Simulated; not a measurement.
# Cd6P4, PBE: a self-consistent calculation at fixed positions

Program: an electronic-structure code (development build), plane waves with its own PAW datasets. The cell is strained, with displaced atoms. It was generated, and needn't be a real material.

## Input

Lengths are in Å, energies in eV and positions fractional. Keys for the starting density, mixing and convergence are left out.

```yaml
crystal:
  lattice:
    - [6.210332, -0.007539, 0.020992]
    - [-0.007539, 6.192486, 0.004854]
    - [0.020992, 0.004854, 6.205491]
  atoms:
    - { symbol: Cd, position: [0.004519, 0.506301, 0.502608] }
    - { symbol: Cd, position: [0.003462, 0.496087, 0.005782] }
    - { symbol: Cd, position: [0.493609, 0.998804, 0.499596] }
    - { symbol: Cd, position: [0.996541, 0.003981, 0.509046] }
    - { symbol: Cd, position: [0.508903, 0.99874, 0.994876] }
    - { symbol: Cd, position: [0.489357, 0.503065, 0.004257] }
    - { symbol: P, position: [0.26388, 0.24589, 0.247216] }
    - { symbol: P, position: [0.254968, 0.743865, 0.749021] }
    - { symbol: P, position: [0.752797, 0.762605, 0.252992] }
    - { symbol: P, position: [0.747802, 0.254168, 0.754748] }
kpoints:
  mp_grid: { grid: [3, 3, 3], shift: [0.0, 0.0, 0.5] }
magnetization:
  spin_polarized: false
scf:
  occupations: { method: fermi_dirac }
  lower_state_search: "off"
hamiltonian:
  pseudopotentials: { kind: paw }
  xc: pbe
basis:
  ecutwfc: 420
```

## Result

- Free energy: -52548.2514 eV per cell, -5254.8251 eV per atom (its zero depends on the PAW datasets)
- Energy extrapolated to zero smearing: -52548.2355 eV per cell
- Valence electrons: 140
- k-points at the start of the run: 14
- Spin: not polarised

Electrons near each atom are the smooth valence density's integral over a sphere (radii in Å: Cd 1.40, P 1.39). The spheres may overlap, only waves up to 11 Å⁻¹ are summed, and the values aren't ionic charges.

| Atom | Electrons |
|---|---|
| Cd 1 | 18.72 |
| Cd 2 | 18.72 |
| Cd 3 | 18.76 |
| Cd 4 | 18.73 |
| Cd 5 | 18.76 |
| Cd 6 | 18.76 |
| P 7 | 4.46 |
| P 8 | 4.47 |
| P 9 | 4.43 |
| P 10 | 4.45 |

Long-wave Fourier components of the smooth valence density, as its integral over the cell times exp(-iG·r), in electrons:

| h k l | d, Å | Re | Im |
|---|---|---|---|
| 1 0 0 | 6.210 | -0.40 | -1.40 |
| 0 0 1 | 6.205 | 0.10 | 0.70 |
| 0 1 0 | 6.192 | 0.18 | 0.43 |
| 1 0 1 | 4.404 | -32.3 | 0.85 |
| 1 -1 0 | 4.390 | -32.3 | 3.16 |
| 0 1 1 | 4.387 | -32.3 | 1.06 |
| 0 1 -1 | 4.380 | -32.2 | -2.17 |
| 1 1 0 | 4.380 | -32.2 | 2.27 |
| 1 0 -1 | 4.375 | -32.1 | -0.42 |
| 1 -1 1 | 3.590 | -0.25 | -6.82 |
| 1 1 1 | 3.588 | 0.43 | 11.4 |
| 1 -1 -1 | 3.578 | 0.17 | 12.5 |
| 1 1 -1 | 3.568 | -0.34 | -9.08 |
| 2 0 0 | 3.105 | 74.5 | 1.09 |

This state isn't known to be the ground state.
